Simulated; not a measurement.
# Cd4Tl4Se4, PBE: a self-consistent calculation at fixed positions

Program: an electronic-structure code (development build), plane waves with its own PAW datasets. The cell is a known structure type with other elements put in, then strained and with its atoms displaced. It was generated, and needn't be a real material.

## Input

Lengths are in Å, energies in eV and positions fractional. Keys for the starting density, mixing and convergence are left out.

```yaml
crystal:
  lattice:
    - [7.958565, -0.196888, -0.069971]
    - [-0.117623, 4.865962, -0.017431]
    - [-0.072854, -0.030381, 8.570434]
  atoms:
    - { symbol: Cd, position: [0.79987, 0.717102, 0.414715] }
    - { symbol: Cd, position: [0.603121, 0.229435, 0.917199] }
    - { symbol: Cd, position: [0.294179, 0.6987, 0.069808] }
    - { symbol: Cd, position: [0.174374, 0.181205, 0.595565] }
    - { symbol: Tl, position: [0.473547, 0.771497, 0.646425] }
    - { symbol: Tl, position: [0.028997, 0.240608, 0.193472] }
    - { symbol: Tl, position: [0.024216, 0.733979, 0.839803] }
    - { symbol: Tl, position: [0.49845, 0.286374, 0.299753] }
    - { symbol: Se, position: [0.705171, 0.729572, 0.080175] }
    - { symbol: Se, position: [0.813136, 0.213419, 0.619266] }
    - { symbol: Se, position: [0.203703, 0.750723, 0.412807] }
    - { symbol: Se, position: [0.292699, 0.245481, 0.918452] }
kpoints:
  mp_grid: { grid: [3, 4, 2], shift: [0.5, 0.5, 0.0] }
magnetization:
  spin_polarized: false
scf:
  occupations: { method: fermi_dirac }
  lower_state_search: "off"
hamiltonian:
  pseudopotentials: { kind: paw }
  xc: pbe
basis:
  ecutwfc: 420
```

## Result

- Free energy: -100672.3773 eV per cell, -8389.3648 eV per atom (its zero depends on the PAW datasets)
- Energy extrapolated to zero smearing: -100672.2813 eV per cell
- Valence electrons: 196
- k-points at the start of the run: 12
- Spin: not polarised

Electrons near each atom are the smooth valence density's integral over a sphere (radii in Å: Cd 1.40, Tl 1.40, Se 1.40). The spheres may overlap, only waves up to 11 Å⁻¹ are summed, and the values aren't ionic charges.

| Atom | Electrons |
|---|---|
| Cd 1 | 18.57 |
| Cd 2 | 18.67 |
| Cd 3 | 18.75 |
| Cd 4 | 18.68 |
| Tl 5 | 11.21 |
| Tl 6 | 11.18 |
| Tl 7 | 11.20 |
| Tl 8 | 11.19 |
| Se 9 | 14.85 |
| Se 10 | 14.83 |
| Se 11 | 14.91 |
| Se 12 | 15.08 |

Long-wave Fourier components of the smooth valence density, as its integral over the cell times exp(-iG·r), in electrons:

| h k l | d, Å | Re | Im |
|---|---|---|---|
| 0 0 1 | 8.569 | 3.71 | 2.01 |
| 1 0 0 | 7.951 | -3.91 | -12.0 |
| 1 0 -1 | 5.880 | -26.4 | -5.42 |
| 1 0 1 | 5.778 | -20.3 | -6.65 |
| 0 1 0 | 4.862 | 0.91 | 1.00 |
| 0 0 2 | 4.285 | 31.7 | -1.94 |
| 0 1 -1 | 4.243 | -35.9 | -17.7 |
| 1 -1 0 | 4.241 | 7.13 | -7.80 |
| 0 1 1 | 4.214 | 17.3 | 8.93 |
| 1 1 0 | 4.060 | 0.48 | 2.92 |
| 2 0 0 | 3.975 | -38.2 | -11.3 |
| 1 -1 -1 | 3.805 | -6.89 | 3.20 |
| 1 0 -2 | 3.800 | -2.75 | 1.00 |
| 1 -1 1 | 3.797 | -4.78 | -9.79 |

This state isn't known to be the ground state.
